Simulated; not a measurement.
# Tl6C6Sn18, r2SCAN: a self-consistent calculation at fixed positions

Program: an electronic-structure code (development build), plane waves with its own PAW datasets. The cell is a slab in vacuum. It was generated, and needn't be a real material.

## Input

Lengths are in Å, energies in eV and positions fractional. Keys for the starting density, mixing and convergence are left out.

```yaml
crystal:
  lattice:
    - [6.6734, 0.0, 0.0]
    - [-0.045679, 7.973972, 0.0]
    - [0.0, 0.0, 30.94371587]
  atoms:
    - { symbol: Tl, position: [0.544464, 0.300813, 0.39891172] }
    - { symbol: Tl, position: [0.039762, 0.637172, 0.56204885] }
    - { symbol: Tl, position: [0.544272, 0.974411, 0.72530772] }
    - { symbol: Tl, position: [0.038057, 0.790705, 0.40150958] }
    - { symbol: Tl, position: [0.534208, 0.139645, 0.56179744] }
    - { symbol: Tl, position: [0.033231, 0.477381, 0.72470434] }
    - { symbol: C, position: [0.556032, 0.882603, 0.32218868] }
    - { symbol: C, position: [0.035524, 0.219935, 0.4831593] }
    - { symbol: C, position: [0.543021, 0.555026, 0.64370034] }
    - { symbol: C, position: [0.048441, 0.376347, 0.31789536] }
    - { symbol: C, position: [0.550681, 0.714557, 0.48157412] }
    - { symbol: C, position: [0.040116, 0.045799, 0.64365799] }
    - { symbol: Sn, position: [0.413854, 0.961013, 0.36241193] }
    - { symbol: Sn, position: [0.900141, 0.314386, 0.52405033] }
    - { symbol: Sn, position: [0.405935, 0.643068, 0.68882645] }
    - { symbol: Sn, position: [0.828995, 0.880782, 0.31722583] }
    - { symbol: Sn, position: [0.316084, 0.217472, 0.4810766] }
    - { symbol: Sn, position: [0.808445, 0.558454, 0.64493267] }
    - { symbol: Sn, position: [0.425666, 0.79721, 0.27469229] }
    - { symbol: Sn, position: [0.919296, 0.120237, 0.43834987] }
    - { symbol: Sn, position: [0.392026, 0.467306, 0.59857687] }
    - { symbol: Sn, position: [0.203994, 0.294859, 0.27519686] }
    - { symbol: Sn, position: [0.687508, 0.619347, 0.4395037] }
    - { symbol: Sn, position: [0.177454, 0.964629, 0.60230121] }
    - { symbol: Sn, position: [0.792772, 0.37602, 0.31988368] }
    - { symbol: Sn, position: [0.281444, 0.711704, 0.48367447] }
    - { symbol: Sn, position: [0.760484, 0.047651, 0.64552193] }
    - { symbol: Sn, position: [0.185661, 0.471402, 0.36221521] }
    - { symbol: Sn, position: [0.687417, 0.808571, 0.52668877] }
    - { symbol: Sn, position: [0.165793, 0.13904, 0.68847448] }
kpoints:
  mp_grid: { grid: [3, 3, 1], shift: [0.5, 0.5, 0.0] }
magnetization:
  spin_polarized: false
scf:
  occupations: { method: fermi_dirac }
  lower_state_search: "off"
hamiltonian:
  pseudopotentials: { kind: paw }
  xc: r2scan
efield:
  axis: 3
  dipole_correction: true
basis:
  ecutwfc: 500
```

## Result

- Free energy: -178905.0264 eV per cell, -5963.5009 eV per atom (its zero depends on the PAW datasets)
- Energy extrapolated to zero smearing: -178904.7539 eV per cell
- Valence electrons: 354
- k-points at the start of the run: 5
- Spin: not polarised

Electrons near each atom are the smooth valence density's integral over a sphere (radii in Å: Tl 1.40, C 1.06, Sn 1.40). The spheres may overlap, only waves up to 11 Å⁻¹ are summed, and the values aren't ionic charges.

| Atom | Electrons |
|---|---|
| Tl 1 | 11.36 |
| Tl 2 | 11.40 |
| Tl 3 | 11.27 |
| Tl 4 | 11.37 |
| Tl 5 | 11.37 |
| Tl 6 | 11.26 |
| C 7 | 4.73 |
| C 8 | 4.67 |
| C 9 | 4.57 |
| C 10 | 4.75 |
| C 11 | 4.63 |
| C 12 | 4.72 |
| Sn 13 | 12.85 |
| Sn 14 | 12.78 |
| Sn 15 | 12.63 |
| Sn 16 | 12.56 |
| Sn 17 | 12.53 |
| Sn 18 | 12.70 |
| Sn 19 | 12.51 |
| Sn 20 | 12.69 |
| Sn 21 | 12.54 |
| Sn 22 | 12.56 |
| Sn 23 | 12.73 |
| Sn 24 | 12.83 |
| Sn 25 | 12.79 |
| Sn 26 | 12.64 |
| Sn 27 | 12.53 |
| Sn 28 | 12.63 |
| Sn 29 | 12.61 |
| Sn 30 | 12.68 |

Long-wave Fourier components of the smooth valence density, as its integral over the cell times exp(-iG·r), in electrons:

| h k l | d, Å | Re | Im |
|---|---|---|---|
| 0 0 1 | 30.944 | -230 | -0.48 |
| 0 0 2 | 15.472 | 8.64 | -0.36 |
| 0 0 3 | 10.315 | 73.6 | 1.31 |
| 0 1 0 | 7.974 | -1.01 | 2.17 |
| 0 0 4 | 7.736 | -6.24 | -0.22 |
| 0 1 1 | 7.722 | 0.18 | -0.60 |
| 0 1 -1 | 7.722 | 3.26 | -1.95 |
| 0 1 2 | 7.088 | -0.87 | -1.40 |
| 0 1 -2 | 7.088 | -4.49 | 0.78 |
| 1 0 0 | 6.673 | -2.74 | -10.8 |
| 1 0 1 | 6.523 | -1.58 | 1.00 |
| 1 0 -1 | 6.523 | -0.12 | -0.92 |
| 0 1 3 | 6.309 | 1.51 | 1.69 |
| 0 1 -3 | 6.309 | 3.00 | 0.33 |

This state isn't known to be the ground state.
